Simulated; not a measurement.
# HgO2Rb2, RPBE: a self-consistent calculation at fixed positions

Program: an electronic-structure code (development build), plane waves with its own PAW datasets. The cell is strained, with displaced atoms. It was generated, and needn't be a real material.

## Input

Lengths are in Å, energies in eV and positions fractional. Keys for the starting density, mixing and convergence are left out.

```yaml
crystal:
  lattice:
    - [0.009881, 4.009939, 0.034488]
    - [4.045028, 0.009881, -0.024907]
    - [2.070297, 1.950588, -7.057305]
  atoms:
    - { symbol: Hg, position: [0.056605, 0.01248, 0.98586] }
    - { symbol: O, position: [0.197383, 0.095134, 0.721206] }
    - { symbol: O, position: [0.771321, 0.85873, 0.270673] }
    - { symbol: Rb, position: [0.306019, 0.314627, 0.363422] }
    - { symbol: Rb, position: [0.697568, 0.639886, 0.674885] }
kpoints:
  mp_grid: { grid: [5, 5, 3], shift: [0.5, 0.5, 0.0] }
magnetization:
  spin_polarized: false
scf:
  occupations: { method: fermi_dirac }
  lower_state_search: "off"
hamiltonian:
  pseudopotentials: { kind: paw }
  xc: rpbe
basis:
  ecutwfc: 420
```

## Result

- Free energy: -21514.0791 eV per cell, -4302.8158 eV per atom (its zero depends on the PAW datasets)
- Energy extrapolated to zero smearing: -21514.0791 eV per cell
- Valence electrons: 50
- k-points at the start of the run: 38
- Spin: not polarised

Electrons near each atom are the smooth valence density's integral over a sphere (radii in Å: Hg 1.40, O 0.95, Rb 1.40). The spheres may overlap, only waves up to 11 Å⁻¹ are summed, and the values aren't ionic charges.

| Atom | Electrons |
|---|---|
| Hg 1 | 18.90 |
| O 2 | 5.69 |
| O 3 | 5.54 |
| Rb 4 | 7.54 |
| Rb 5 | 7.52 |

Long-wave Fourier components of the smooth valence density, as the integral over the cell of the density times exp(-iG·r), in electrons:

| h k l | d, Å | Re | Im |
|---|---|---|---|
| 0 0 1 | 7.061 | 7.79 | 2.49 |
| 0 1 1 | 3.901 | 16.0 | 1.03 |
| 0 1 0 | 3.876 | 16.7 | -0.89 |
| 1 0 0 | 3.874 | 12.6 | -4.88 |
| 1 0 1 | 3.840 | 17.3 | -1.86 |
| 0 0 2 | 3.530 | 0.38 | 2.87 |
| 0 1 2 | 3.087 | 13.0 | -1.25 |
| 1 0 -1 | 3.078 | 10.6 | -5.23 |
| 0 1 -1 | 3.049 | 13.6 | -0.72 |
| 1 0 2 | 3.027 | 15.9 | -5.02 |
| 1 1 1 | 2.855 | 26.9 | -1.80 |
| 1 -1 0 | 2.840 | 26.1 | -4.76 |
| 1 -1 -1 | 2.654 | -0.32 | -3.43 |
| 1 1 0 | 2.650 | 1.72 | -6.25 |

This state isn't known to be the ground state.
